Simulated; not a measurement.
# H6K2Be2, r2SCAN: a self-consistent calculation at fixed positions

Program: an electronic-structure code (development build), plane waves with its own PAW datasets. The cell is a known structure type with other elements put in, then strained and with its atoms displaced. It was generated, and needn't be a real material.

## Input

Lengths are in Å, energies in eV and positions fractional. Keys for the starting density, mixing and convergence are left out.

```yaml
crystal:
  lattice:
    - [5.116291, 0.034708, -0.064851]
    - [0.040422, 5.890046, 0.028371]
    - [-2.524517, 0.019185, 7.419688]
  atoms:
    - { symbol: H, position: [0.896798, 0.25088, 0.634947] }
    - { symbol: H, position: [0.086412, 0.762523, 0.371108] }
    - { symbol: K, position: [0.192851, 0.749813, 0.780161] }
    - { symbol: K, position: [0.805317, 0.265922, 0.23904] }
    - { symbol: H, position: [0.684073, 0.444621, 0.833626] }
    - { symbol: H, position: [0.287757, 0.957492, 0.168292] }
    - { symbol: H, position: [0.315522, 0.557422, 0.174244] }
    - { symbol: H, position: [0.694833, 0.044042, 0.810081] }
    - { symbol: Be, position: [0.756883, 0.224556, 0.752257] }
    - { symbol: Be, position: [0.259098, 0.747763, 0.249512] }
kpoints:
  mp_grid: { grid: [4, 3, 3], shift: [0.5, 0.0, 0.5] }
magnetization:
  spin_polarized: false
scf:
  occupations: { method: gaussian, width: 0.0143 }
  lower_state_search: "off"
hamiltonian:
  pseudopotentials: { kind: paw }
  xc: r2scan
basis:
  ecutwfc: 500
```

## Result

- Free energy: -3368.0685 eV per cell, -336.8068 eV per atom (its zero depends on the PAW datasets)
- Energy extrapolated to zero smearing: -3368.0685 eV per cell
- Valence electrons: 28
- k-points at the start of the run: 18
- Spin: not polarised

Electrons near each atom are the smooth valence density's integral over a sphere (radii in Å: H 0.66, K 1.40, Be 1.31). The spheres may overlap, only waves up to 11 Å⁻¹ are summed, and the values aren't ionic charges.

| Atom | Electrons |
|---|---|
| H 1 | 0.72 |
| H 2 | 0.66 |
| K 3 | 7.77 |
| K 4 | 7.77 |
| H 5 | 0.66 |
| H 6 | 0.69 |
| H 7 | 0.72 |
| H 8 | 0.77 |
| Be 9 | 2.33 |
| Be 10 | 2.17 |

Long-wave Fourier components of the smooth valence density, as its integral over the cell times exp(-iG·r), in electrons:

| h k l | d, Å | Re | Im |
|---|---|---|---|
| 0 0 1 | 7.387 | 2.57 | -0.03 |
| 0 1 0 | 5.889 | -0.42 | 0.05 |
| 1 0 -1 | 4.847 | -7.30 | -0.88 |
| 1 0 0 | 4.822 | 5.00 | 0.10 |
| 0 1 1 | 4.627 | -8.63 | 1.65 |
| 0 1 -1 | 4.583 | 8.26 | -0.05 |
| 1 1 0 | 3.761 | 15.0 | -0.38 |
| 1 1 -1 | 3.760 | 5.46 | 0.01 |
| 1 -1 -1 | 3.725 | -3.59 | -0.44 |
| 1 -1 0 | 3.702 | -14.8 | -0.55 |
| 0 0 2 | 3.693 | -15.4 | 1.25 |
| 1 0 -2 | 3.563 | -4.20 | -1.00 |
| 1 0 1 | 3.534 | 4.08 | -0.77 |
| 0 1 2 | 3.143 | -3.12 | 0.34 |

This state isn't known to be the ground state.
